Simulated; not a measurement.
# Pd4Lu4Pb2, PBE: a self-consistent calculation at fixed positions

Program: an electronic-structure code (development build), plane waves with its own PAW datasets. The cell is strained, with displaced atoms. It was generated, and needn't be a real material.

## Input

Lengths are in Å, energies in eV and positions fractional. Keys for the starting density, mixing and convergence are left out.

```yaml
crystal:
  lattice:
    - [7.858794, -0.09148, -0.077473]
    - [-0.09148, 7.271274, -0.17595]
    - [-0.03585, -0.08142, 3.524512]
  atoms:
    - { symbol: Pd, position: [0.394725, 0.865749, 0.942699] }
    - { symbol: Pd, position: [0.11759, 0.364106, 0.064181] }
    - { symbol: Pd, position: [0.638247, 0.15037, 0.984918] }
    - { symbol: Pd, position: [0.843161, 0.613248, 0.95898] }
    - { symbol: Lu, position: [0.170855, 0.653787, 0.458975] }
    - { symbol: Lu, position: [0.337751, 0.167856, 0.467525] }
    - { symbol: Lu, position: [0.847438, 0.353679, 0.492173] }
    - { symbol: Lu, position: [0.665144, 0.835543, 0.488406] }
    - { symbol: Pb, position: [0.999343, 0.010776, 0.962949] }
    - { symbol: Pb, position: [0.497569, 0.500907, 0.945263] }
kpoints:
  mp_grid: { grid: [3, 3, 5], shift: [0.0, 0.5, 0.0] }
magnetization:
  spin_polarized: false
scf:
  occupations: { method: fermi_dirac }
  lower_state_search: "off"
hamiltonian:
  pseudopotentials: { kind: paw }
  xc: pbe
basis:
  ecutwfc: 420
```

## Result

- Free energy: -110639.6642 eV per cell, -11063.9664 eV per atom (its zero depends on the PAW datasets)
- Energy extrapolated to zero smearing: -110639.5442 eV per cell
- Valence electrons: 200
- k-points at the start of the run: 23
- Spin: not polarised

Electrons near each atom are the smooth valence density's integral over a sphere (radii in Å: Pd 1.40, Lu 1.40, Pb 1.40). The spheres may overlap, only waves up to 11 Å⁻¹ are summed, and the values aren't ionic charges.

| Atom | Electrons |
|---|---|
| Pd 1 | 17.50 |
| Pd 2 | 17.64 |
| Pd 3 | 17.46 |
| Pd 4 | 17.59 |
| Lu 5 | 22.99 |
| Lu 6 | 22.97 |
| Lu 7 | 23.21 |
| Lu 8 | 23.03 |
| Pb 9 | 12.14 |
| Pb 10 | 12.23 |

Long-wave Fourier components of the smooth valence density, as its integral over the cell times exp(-iG·r), in electrons:

| h k l | d, Å | Re | Im |
|---|---|---|---|
| 1 0 0 | 7.856 | -1.96 | 3.88 |
| 0 1 0 | 7.264 | -6.67 | -3.12 |
| 1 -1 0 | 5.401 | -28.7 | 4.32 |
| 1 1 0 | 5.268 | -32.4 | -7.49 |
| 2 0 0 | 3.928 | -19.7 | 1.47 |
| 0 2 0 | 3.632 | -18.2 | 0.31 |
| 0 0 1 | 3.521 | -7.09 | -1.83 |
| 2 -1 0 | 3.492 | -13.2 | 2.55 |
| 2 1 0 | 3.420 | 22.5 | -6.11 |
| 1 -2 0 | 3.328 | 27.6 | 1.48 |
| 1 2 0 | 3.266 | -13.9 | 3.87 |
| 1 0 -1 | 3.238 | 7.27 | 11.7 |
| 0 1 -1 | 3.229 | 8.47 | -6.87 |
| 1 0 1 | 3.188 | -11.4 | -2.38 |

This state isn't known to be the ground state.
